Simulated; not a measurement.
# YGe2Rh2, r2SCAN with spin-orbit coupling: a self-consistent calculation at fixed positions

Program: an electronic-structure code (development build), plane waves with its own PAW datasets. The cell is strained, with displaced atoms. It was generated, and needn't be a real material.

## Input

Lengths are in Å, energies in eV and positions fractional. Keys for the starting density, mixing and convergence are left out.

```yaml
crystal:
  lattice:
    - [-0.012621, 4.188636, -0.049976]
    - [4.151644, -0.012621, -0.044862]
    - [2.125313, 2.150169, -5.177116]
  atoms:
    - { symbol: "Y", position: [0.014362, 0.997326, 0.952769] }
    - { symbol: Ge, position: [0.414386, 0.334015, 0.26227] }
    - { symbol: Ge, position: [0.629939, 0.644652, 0.741092] }
    - { symbol: Rh, position: [0.761593, 0.254342, 0.497155] }
    - { symbol: Rh, position: [0.299115, 0.752245, 0.490403] }
kpoints:
  mp_grid: { grid: [5, 5, 4], shift: [0.0, 0.5, 0.0] }
magnetization:
  noncollinear: true
  spin_orbit: true
scf:
  occupations: { method: methfessel_paxton, width: 0.0236 }
hamiltonian:
  pseudopotentials: { kind: paw_fr }
  xc: r2scan
basis:
  ecutwfc: 500
```

## Result

- Free energy: -25276.2885 eV per cell, -5055.2577 eV per atom (its zero depends on the PAW datasets)
- Energy extrapolated to zero smearing: -25276.2884 eV per cell
- Valence electrons: 73
- k-points at the start of the run: 51
- Spin: spinor wavefunctions, with every site's spin moment under 0.01 μB

Electrons near each atom are the smooth valence density's integral over a sphere (radii in Å: Y 1.40, Ge 1.40, Rh 1.40). The spheres may overlap, only waves up to 11 Å⁻¹ are summed, and the values aren't ionic charges.

| Atom | Electrons |
|---|---|
| Y 1 | 8.78 |
| Ge 2 | 13.54 |
| Ge 3 | 13.48 |
| Rh 4 | 16.57 |
| Rh 5 | 16.61 |

Long-wave Fourier components of the smooth valence density, as its integral over the cell times exp(-iG·r), in electrons:

| h k l | d, Å | Re | Im |
|---|---|---|---|
| 0 0 1 | 5.128 | -22.6 | 1.29 |
| 1 0 1 | 3.910 | -3.45 | 2.92 |
| 0 1 1 | 3.877 | -10.3 | 1.12 |
| 1 0 0 | 3.845 | -13.3 | 2.37 |
| 0 1 0 | 3.819 | -5.77 | -0.68 |
| 1 -1 0 | 2.958 | 2.20 | -0.73 |
| 1 1 1 | 2.939 | 3.21 | 3.17 |
| 1 0 2 | 2.680 | 17.8 | -0.11 |
| 0 1 2 | 2.667 | 14.7 | 3.08 |
| 1 0 -1 | 2.617 | 18.5 | -3.79 |
| 0 1 -1 | 2.611 | 19.1 | 0.00 |
| 1 1 2 | 2.586 | 21.2 | -0.27 |
| 0 0 2 | 2.564 | 4.27 | 4.18 |
| 1 -1 1 | 2.564 | 16.2 | -0.23 |

This state isn't known to be the ground state.
